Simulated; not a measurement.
# Na4Cd4, PBE0: a self-consistent calculation at fixed positions

Program: an electronic-structure code (development build), plane waves with its own PAW datasets. The cell is a known structure type with other elements put in, then strained and with its atoms displaced. It was generated, and needn't be a real material.

## Input

Lengths are in Å, energies in eV and positions fractional. Keys for the starting density, mixing and convergence are left out.

```yaml
crystal:
  lattice:
    - [6.345064, 0.01986, 0.009111]
    - [0.019982, 6.430498, -0.028381]
    - [0.008542, -0.030765, 6.569878]
  atoms:
    - { symbol: Na, position: [0.227341, 0.274106, 0.257073] }
    - { symbol: Na, position: [0.756194, 0.789554, 0.226458] }
    - { symbol: Na, position: [0.252326, 0.762801, 0.75643] }
    - { symbol: Na, position: [0.7479, 0.213613, 0.747762] }
    - { symbol: Cd, position: [0.510788, 0.496645, 0.025328] }
    - { symbol: Cd, position: [0.480485, 0.008965, 0.484641] }
    - { symbol: Cd, position: [0.026844, 0.486592, 0.488935] }
    - { symbol: Cd, position: [0.033201, 0.997844, 0.00321] }
kpoints:
  mp_grid: { grid: [2, 2, 2], shift: [0, 0, 0] }
magnetization:
  spin_polarized: false
scf:
  occupations: { method: fermi_dirac, width: 0.021 }
hamiltonian:
  pseudopotentials: { kind: paw }
  xc: pbe0
basis:
  ecutwfc: 420
```

## Result

The hybrid ran on the mesh above. Its free energy and density were then corrected to a 3×3×3 mesh, by adding the change that a PBE run showed between the two meshes.

- Free energy: -38971.7000 eV per cell, -4871.4625 eV per atom (its zero depends on the PAW datasets)
- Valence electrons: 116
- k-points at the start of the run: 8
- Spin: not polarised

Electrons near each atom are the smooth valence density's integral over a sphere (radii in Å: Na 1.40, Cd 1.40). The spheres may overlap, only waves up to 11 Å⁻¹ are summed, and the values aren't ionic charges.

| Atom | Electrons |
|---|---|
| Na 1 | 8.52 |
| Na 2 | 8.35 |
| Na 3 | 8.38 |
| Na 4 | 8.32 |
| Cd 5 | 18.66 |
| Cd 6 | 18.70 |
| Cd 7 | 18.69 |
| Cd 8 | 18.72 |

Long-wave Fourier components of the smooth valence density, as its integral over the cell times exp(-iG·r), in electrons:

| h k l | d, Å | Re | Im |
|---|---|---|---|
| 0 0 1 | 6.570 | 0.94 | -6.20 |
| 0 1 0 | 6.430 | 3.37 | -2.68 |
| 1 0 0 | 6.345 | 0.79 | -7.72 |
| 0 1 -1 | 4.616 | 1.19 | 0.56 |
| 0 1 1 | 4.575 | -0.12 | 7.52 |
| 1 0 1 | 4.570 | -0.36 | 4.68 |
| 1 0 -1 | 4.558 | 0.26 | 2.35 |
| 1 1 0 | 4.531 | -0.12 | -0.34 |
| 1 -1 0 | 4.502 | -0.01 | 1.01 |
| 1 1 -1 | 3.737 | 58.9 | -31.4 |
| 1 -1 1 | 3.728 | 62.1 | -33.7 |
| 1 1 1 | 3.722 | 60.4 | 24.0 |
| 1 -1 -1 | 3.700 | 57.5 | 22.2 |
| 0 0 2 | 3.285 | 28.8 | -1.36 |

This state isn't known to be the ground state.
